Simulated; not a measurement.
# Ta4P4, r2SCAN: a self-consistent calculation at fixed positions

Program: an electronic-structure code (development build), plane waves with its own PAW datasets. The cell is strained, with displaced atoms. It was generated, and needn't be a real material.

## Input

Lengths are in Å, energies in eV and positions fractional. Keys for the starting density, mixing and convergence are left out.

```yaml
crystal:
  lattice:
    - [-1.694661, 1.661825, 5.729905]
    - [3.35332, 0.003023, -0.01141]
    - [0.006046, 6.717838, -0.018855]
  atoms:
    - { symbol: Ta, position: [0.992398, 0.978917, 0.988922] }
    - { symbol: Ta, position: [0.966201, 0.941962, 0.483857] }
    - { symbol: Ta, position: [0.493139, 0.294209, 0.638871] }
    - { symbol: Ta, position: [0.498226, 0.245558, 0.123827] }
    - { symbol: P, position: [0.042617, 0.461909, 0.274357] }
    - { symbol: P, position: [0.965391, 0.457377, 0.777971] }
    - { symbol: P, position: [0.517605, 0.753026, 0.848057] }
    - { symbol: P, position: [0.511648, 0.761096, 0.359517] }
kpoints:
  mp_grid: { grid: [3, 6, 3], shift: [0.5, 0.5, 0.0] }
magnetization:
  spin_polarized: false
scf:
  occupations: { method: cold, width: 0.0652 }
  lower_state_search: "off"
hamiltonian:
  pseudopotentials: { kind: paw }
  xc: r2scan
basis:
  ecutwfc: 500
```

## Result

- Free energy: -42812.7305 eV per cell, -5351.5913 eV per atom (its zero depends on the PAW datasets)
- Energy extrapolated to zero smearing: -42812.7305 eV per cell
- Valence electrons: 72
- k-points at the start of the run: 27
- Spin: not polarised

Electrons near each atom are the smooth valence density's integral over a sphere (radii in Å: Ta 1.40, P 1.39). The spheres may overlap, only waves up to 11 Å⁻¹ are summed, and the values aren't ionic charges.

| Atom | Electrons |
|---|---|
| Ta 1 | 11.52 |
| Ta 2 | 11.73 |
| Ta 3 | 11.70 |
| Ta 4 | 11.47 |
| P 5 | 5.49 |
| P 6 | 5.26 |
| P 7 | 5.50 |
| P 8 | 5.15 |

Long-wave Fourier components of the smooth valence density, as the integral over the cell of the density times exp(-iG·r), in electrons:

| h k l | d, Å | Re | Im |
|---|---|---|---|
| 0 0 1 | 6.456 | 0.64 | 0.52 |
| 1 0 0 | 5.729 | -0.44 | 2.67 |
| 1 0 1 | 5.030 | -1.47 | -2.18 |
| 1 0 -1 | 3.796 | 0.73 | -0.04 |
| 0 0 2 | 3.228 | 7.83 | -6.18 |
| 1 -1 0 | 3.224 | 12.7 | -10.3 |
| 1 0 2 | 3.218 | 11.4 | 16.0 |
| 0 1 0 | 3.212 | 8.01 | -7.40 |
| 1 -1 1 | 2.974 | -0.54 | 1.02 |
| 0 1 1 | 2.974 | 1.92 | -3.98 |
| 2 0 1 | 2.936 | -0.58 | -1.63 |
| 2 0 0 | 2.864 | 30.5 | 3.10 |
| 1 -1 -1 | 2.803 | -1.97 | -1.73 |
| 0 1 -1 | 2.787 | 1.19 | -0.39 |

This state isn't known to be the ground state.
